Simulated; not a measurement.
# Fe3Sn, PBE: a self-consistent calculation at fixed positions

Program: an electronic-structure code (development build), plane waves with its own PAW datasets. The cell matches entry 1523367 of the Crystallography Open Database, at 1.032 times its volume per atom.

## Input

Lengths are in Å, energies in eV and positions fractional. Keys for the starting density, mixing and convergence are left out.

```yaml
crystal:
  lattice:
    - [3.913438, 0.0, 0.0]
    - [0.0, 3.913438, 0.0]
    - [0.0, 0.0, 3.913438]
  atoms:
    - { symbol: Fe, position: [0.0, 0.5, 0.5] }
    - { symbol: Fe, position: [0.5, 0.0, 0.5] }
    - { symbol: Fe, position: [0.5, 0.5, 0.0] }
    - { symbol: Sn, position: [0.0, 0.0, 0.0] }
kpoints:
  mp_grid: { grid: [5, 5, 5], shift: [0.5, 0.5, 0.5] }
magnetization:
  spin_polarized: false
scf:
  occupations: { method: fermi_dirac }
  lower_state_search: "off"
hamiltonian:
  pseudopotentials: { kind: paw }
  xc: pbe
basis:
  ecutwfc: 420
```

## Result

- Free energy: -19463.3115 eV per cell, -4865.8279 eV per atom (its zero depends on the PAW datasets)
- Energy extrapolated to zero smearing: -19463.0906 eV per cell
- Valence electrons: 62
- k-points at the start of the run: 10
- Spin: not polarised

Electrons near each atom are the smooth valence density's integral over a sphere (radii in Å: Fe 1.40, Sn 1.40). The spheres may overlap, only waves up to 11 Å⁻¹ are summed, and the values aren't ionic charges.

| Atom | Electrons |
|---|---|
| Fe 1 | 15.54 |
| Fe 2 | 15.54 |
| Fe 3 | 15.54 |
| Sn 4 | 12.43 |

Long-wave Fourier components of the smooth valence density, as the integral over the cell of the density times exp(-iG·r), in electrons:

| h k l | d, Å | Re | Im |
|---|---|---|---|
| 0 0 1 | 3.913 | -3.13 | 0.00 |
| 0 1 0 | 3.913 | -3.13 | 0.00 |
| 1 0 0 | 3.913 | -3.13 | 0.00 |
| 0 1 1 | 2.767 | -3.29 | 0.00 |
| 0 1 -1 | 2.767 | -3.29 | 0.00 |
| 1 0 1 | 2.767 | -3.29 | 0.00 |
| 1 0 -1 | 2.767 | -3.29 | 0.00 |
| 1 1 0 | 2.767 | -3.29 | 0.00 |
| 1 -1 0 | 2.767 | -3.29 | 0.00 |
| 1 1 1 | 2.259 | 34.1 | 0.00 |
| 1 1 -1 | 2.259 | 34.1 | 0.00 |
| 1 -1 1 | 2.259 | 34.1 | 0.00 |
| 1 -1 -1 | 2.259 | 34.1 | 0.00 |
| 0 0 2 | 1.957 | 29.6 | 0.00 |

This state isn't known to be the ground state. Spin polarisation was switched off, and a magnetic state may lie much lower.
